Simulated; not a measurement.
# V2HAg5Gd5, PBE: a self-consistent calculation at fixed positions

Program: an electronic-structure code (development build), plane waves with its own PAW datasets. The cell is a stack of two films. It was generated, and needn't be a real material.

## Input

Lengths are in Å, energies in eV and positions fractional. Keys for the starting density, mixing and convergence are left out.

```yaml
crystal:
  lattice:
    - [3.117311, 0.000415, -0.005136]
    - [0.496225, -3.022214, -0.004178]
    - [-0.047158, 0.031845, 28.662894]
  atoms:
    - { symbol: V, position: [0.844276, 0.871244, 0.081878] }
    - { symbol: V, position: [0.214161, 0.376534, 0.028379] }
    - { symbol: H, position: [0.563789, 0.558755, 0.052619] }
    - { symbol: Ag, position: [0.803955, 0.619155, 0.248084] }
    - { symbol: Ag, position: [0.746251, 0.604634, 0.426884] }
    - { symbol: Ag, position: [0.758456, 0.547036, 0.597929] }
    - { symbol: Ag, position: [0.723688, 0.527893, 0.771293] }
    - { symbol: Ag, position: [0.754229, 0.579049, 0.949809] }
    - { symbol: Gd, position: [0.173952, 0.105486, 0.162401] }
    - { symbol: Gd, position: [0.302637, 0.071354, 0.328973] }
    - { symbol: Gd, position: [0.256016, 0.065795, 0.516193] }
    - { symbol: Gd, position: [0.265491, 0.126036, 0.686366] }
    - { symbol: Gd, position: [0.227996, 0.07657, 0.860522] }
kpoints:
  mp_grid: { grid: [6, 6, 1], shift: [0.0, 0.0, 0.5] }
magnetization:
  spin_polarized: false
scf:
  occupations: { method: fermi_dirac }
  lower_state_search: "off"
hamiltonian:
  pseudopotentials: { kind: paw }
  xc: pbe
basis:
  ecutwfc: 420
```

## Result

- Free energy: -90418.2586 eV per cell, -6955.2507 eV per atom (its zero depends on the PAW datasets)
- Energy extrapolated to zero smearing: -90416.3312 eV per cell
- Valence electrons: 212
- k-points at the start of the run: 20
- Spin: not polarised

Electrons near each atom are the smooth valence density's integral over a sphere (radii in Å: V 1.40, H 0.66, Ag 1.40, Gd 1.40). The spheres may overlap, only waves up to 11 Å⁻¹ are summed, and the values aren't ionic charges.

| Atom | Electrons |
|---|---|
| V 1 | 12.45 |
| V 2 | 12.45 |
| H 3 | 0.84 |
| Ag 4 | 18.09 |
| Ag 5 | 17.97 |
| Ag 6 | 18.07 |
| Ag 7 | 18.04 |
| Ag 8 | 18.02 |
| Gd 9 | 16.09 |
| Gd 10 | 15.98 |
| Gd 11 | 15.99 |
| Gd 12 | 15.98 |
| Gd 13 | 15.96 |

Long-wave Fourier components of the smooth valence density, as its integral over the cell times exp(-iG·r), in electrons:

| h k l | d, Å | Re | Im |
|---|---|---|---|
| 0 0 1 | 28.663 | 0.80 | 0.31 |
| 0 0 2 | 14.331 | -0.48 | -3.05 |
| 0 0 3 | 9.554 | 0.74 | 3.60 |
| 0 0 4 | 7.166 | 6.71 | -2.43 |
| 0 0 5 | 5.732 | 1.38 | -1.36 |
| 0 0 6 | 4.777 | -9.49 | 4.09 |
| 0 0 7 | 4.095 | 3.94 | -3.55 |
| 0 0 8 | 3.583 | -11.2 | -2.20 |
| 0 0 9 | 3.185 | -5.40 | 7.46 |
| 1 0 0 | 3.076 | 10.4 | 10.8 |
| 1 0 -1 | 3.060 | 13.2 | 7.35 |
| 1 0 1 | 3.058 | 9.16 | -11.1 |
| 0 1 0 | 3.022 | -11.8 | 1.16 |
| 1 0 -2 | 3.010 | 6.34 | 13.4 |

This state isn't known to be the ground state.
